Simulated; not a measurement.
# S8Sc4Mn2, a composed functional: a self-consistent calculation at fixed positions

Program: an electronic-structure code (development build), plane waves with its own PAW datasets. The cell matches entry 1532031 of the Crystallography Open Database, at 1.047 times its volume per atom.

## Input

Lengths are in Å, energies in eV and positions fractional. Keys for the starting density, mixing and convergence are left out.

```yaml
crystal:
  lattice:
    - [0.0, 5.384068, 5.384068]
    - [5.384068, 0.0, 5.384068]
    - [5.384068, 5.384068, 0.0]
  atoms:
    - { symbol: S, position: [0.25737, 0.25737, 0.25737] }
    - { symbol: S, position: [0.27211, 0.74263, 0.74263] }
    - { symbol: S, position: [0.25737, 0.25737, 0.72789] }
    - { symbol: S, position: [0.74263, 0.27211, 0.74263] }
    - { symbol: S, position: [0.72789, 0.25737, 0.25737] }
    - { symbol: S, position: [0.74263, 0.74263, 0.74263] }
    - { symbol: S, position: [0.25737, 0.72789, 0.25737] }
    - { symbol: S, position: [0.74263, 0.74263, 0.27211] }
    - { symbol: Sc, position: [0.5, 0.5, 0.5] }
    - { symbol: Sc, position: [0.0, 0.5, 0.5] }
    - { symbol: Sc, position: [0.5, 0.5, 0.0] }
    - { symbol: Sc, position: [0.5, 0.0, 0.5] }
    - { symbol: Mn, position: [0.125, 0.125, 0.125] }
    - { symbol: Mn, position: [0.875, 0.875, 0.875] }
kpoints:
  mp_grid: { grid: [3, 3, 3], shift: [0.0, 0.0, 0.0] }
magnetization:
  spin_polarized: false
scf:
  occupations: { method: fermi_dirac }
  lower_state_search: "off"
hamiltonian:
  pseudopotentials: { kind: paw }
  xc: { exchange: r2scan, correlation: pbe }
basis:
  ecutwfc: 500
```

## Result

- Free energy: -23635.5509 eV per cell, -1688.2536 eV per atom (its zero depends on the PAW datasets)
- Energy extrapolated to zero smearing: -23635.3681 eV per cell
- Valence electrons: 122
- k-points at the start of the run: 4
- Spin: not polarised

Electrons near each atom are the smooth valence density's integral over a sphere (radii in Å: S 1.32, Sc 1.40, Mn 1.40). The spheres may overlap, only waves up to 11 Å⁻¹ are summed, and the values aren't ionic charges.

| Atom | Electrons |
|---|---|
| S 1 | 5.43 |
| S 2 | 5.43 |
| S 3 | 5.43 |
| S 4 | 5.43 |
| S 5 | 5.43 |
| S 6 | 5.43 |
| S 7 | 5.43 |
| S 8 | 5.43 |
| Sc 9 | 9.43 |
| Sc 10 | 9.43 |
| Sc 11 | 9.43 |
| Sc 12 | 9.43 |
| Mn 13 | 14.02 |
| Mn 14 | 14.02 |

Long-wave Fourier components of the smooth valence density, as its integral over the cell times exp(-iG·r), in electrons:

| h k l | d, Å | Re | Im |
|---|---|---|---|
| 0 0 1 | 6.217 | -2.24 | 0.00 |
| 0 1 0 | 6.217 | -2.24 | 0.00 |
| 1 0 0 | 6.217 | -2.24 | 0.00 |
| 1 1 1 | 6.217 | 2.24 | 0.00 |
| 0 1 -1 | 3.807 | 23.4 | 0.00 |
| 1 0 -1 | 3.807 | 23.4 | 0.00 |
| 1 1 2 | 3.807 | -23.4 | 0.00 |
| 1 -1 0 | 3.807 | 23.4 | 0.00 |
| 1 2 1 | 3.807 | -23.4 | 0.00 |
| 2 1 1 | 3.807 | -23.4 | 0.00 |
| 0 1 2 | 3.247 | -27.9 | 0.00 |
| 0 2 1 | 3.247 | -27.9 | 0.00 |
| 1 0 2 | 3.247 | -27.9 | 0.00 |
| 1 1 -1 | 3.247 | 27.9 | 0.00 |

This state isn't known to be the ground state.
